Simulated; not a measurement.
# Li4Co2S8Sn2, PBE: a self-consistent calculation at fixed positions

Program: an electronic-structure code (development build), plane waves with its own PAW datasets. The cell is a crystal's, with a point defect. It was generated, and needn't be a real material.

## Input

Lengths are in Å, energies in eV and positions fractional. Keys for the starting density, mixing and convergence are left out.

```yaml
crystal:
  lattice:
    - [6.305716, 0.134281, -0.045362]
    - [0.142224, 6.569224, 0.064436]
    - [-0.055134, 0.076191, 8.043168]
  atoms:
    - { symbol: Li, position: [0.288894, 0.162832, 0.452805], spin: 0.0 }
    - { symbol: Li, position: [0.801449, 0.845129, 0.953644], spin: 0.0 }
    - { symbol: Li, position: [0.31103, 0.634251, 0.210599], spin: 0.0 }
    - { symbol: Li, position: [0.79578, 0.327875, 0.702486], spin: 0.0 }
    - { symbol: Co, position: [0.797981, 0.341914, 0.209516], spin: 3.0 }
    - { symbol: Co, position: [0.301322, 0.659516, 0.726126], spin: 3.0 }
    - { symbol: S, position: [0.296275, 0.19545, 0.961884], spin: 0.0 }
    - { symbol: Sn, position: [0.80827, 0.825423, 0.452495], spin: 0.0 }
    - { symbol: S, position: [0.427125, 0.33036, 0.192745], spin: 0.0 }
    - { symbol: S, position: [0.924474, 0.680725, 0.702127], spin: 0.0 }
    - { symbol: S, position: [0.944959, 0.176937, 0.954757], spin: 0.0 }
    - { symbol: Sn, position: [0.406824, 0.820314, 0.460951], spin: 0.0 }
    - { symbol: S, position: [0.433834, 0.81661, 0.950463], spin: 0.0 }
    - { symbol: S, position: [0.90822, 0.171262, 0.460052], spin: 0.0 }
    - { symbol: S, position: [0.432122, 0.331809, 0.710478], spin: 0.0 }
    - { symbol: S, position: [0.921235, 0.647934, 0.20224], spin: 0.0 }
  symmetry: { detect: false, time_reversal: true }
kpoints:
  mp_grid: { grid: [3, 3, 3], shift: [0.5, 0.0, 0.5] }
magnetization:
  spin_polarized: true
scf:
  occupations: { method: fermi_dirac }
  lower_state_search: "off"
hamiltonian:
  pseudopotentials: { kind: paw }
  xc: pbe
basis:
  ecutwfc: 420
```

## Result

- Free energy: -30340.0166 eV per cell, -1896.2510 eV per atom (its zero depends on the PAW datasets)
- Energy extrapolated to zero smearing: -30339.9176 eV per cell
- Valence electrons: 122
- k-points at the start of the run: 14
- Spin: collinear
- Total spin moment of the cell: about 4.1 μB

Electrons near each atom are the smooth valence density's integral over a sphere (radii in Å: Li 1.40, Co 1.39, S 1.32, Sn 1.40). The spheres may overlap, only waves up to 11 Å⁻¹ are summed, and the values aren't ionic charges. The spin moments are the program's own, from other spheres that don't overlap.

| Atom | Electrons | Spin moment, μB |
|---|---|---|
| Li 1 | 2.93 | -0.01 |
| Li 2 | 2.93 | 0.01 |
| Li 3 | 3.18 | -0.01 |
| Li 4 | 3.01 | 0.01 |
| Co 5 | 16.42 | 2.09 |
| Co 6 | 16.56 | 1.58 |
| S 7 | 5.18 | -0.07 |
| Sn 8 | 12.57 | 0.01 |
| S 9 | 5.37 | 0.03 |
| S 10 | 5.43 | 0.07 |
| S 11 | 5.29 | 0.04 |
| Sn 12 | 12.46 | -0.07 |
| S 13 | 5.22 | 0.05 |
| S 14 | 5.41 | 0.07 |
| S 15 | 5.27 | 0.05 |
| S 16 | 5.43 | 0.08 |

Long-wave Fourier components of the smooth valence density, as its integral over the cell times exp(-iG·r), in electrons:

| h k l | d, Å | Re | Im |
|---|---|---|---|
| 0 0 1 | 8.041 | -12.3 | -3.24 |
| 0 1 0 | 6.564 | -8.22 | 12.4 |
| 1 0 0 | 6.301 | -3.31 | 2.79 |
| 0 1 1 | 5.135 | -25.1 | -20.8 |
| 0 1 -1 | 5.036 | 9.45 | -19.3 |
| 1 0 -1 | 4.995 | -22.8 | 5.62 |
| 1 0 1 | 4.925 | 28.2 | -9.29 |
| 1 1 0 | 4.647 | 14.4 | -6.79 |
| 1 -1 0 | 4.451 | -14.7 | 10.2 |
| 1 1 1 | 4.029 | -10.3 | 3.67 |
| 0 0 2 | 4.021 | -8.56 | -1.54 |
| 1 1 -1 | 4.018 | 13.6 | -8.02 |
| 1 -1 -1 | 3.934 | 10.2 | -9.22 |
| 1 -1 1 | 3.855 | -12.6 | -2.56 |

This state isn't known to be the ground state.
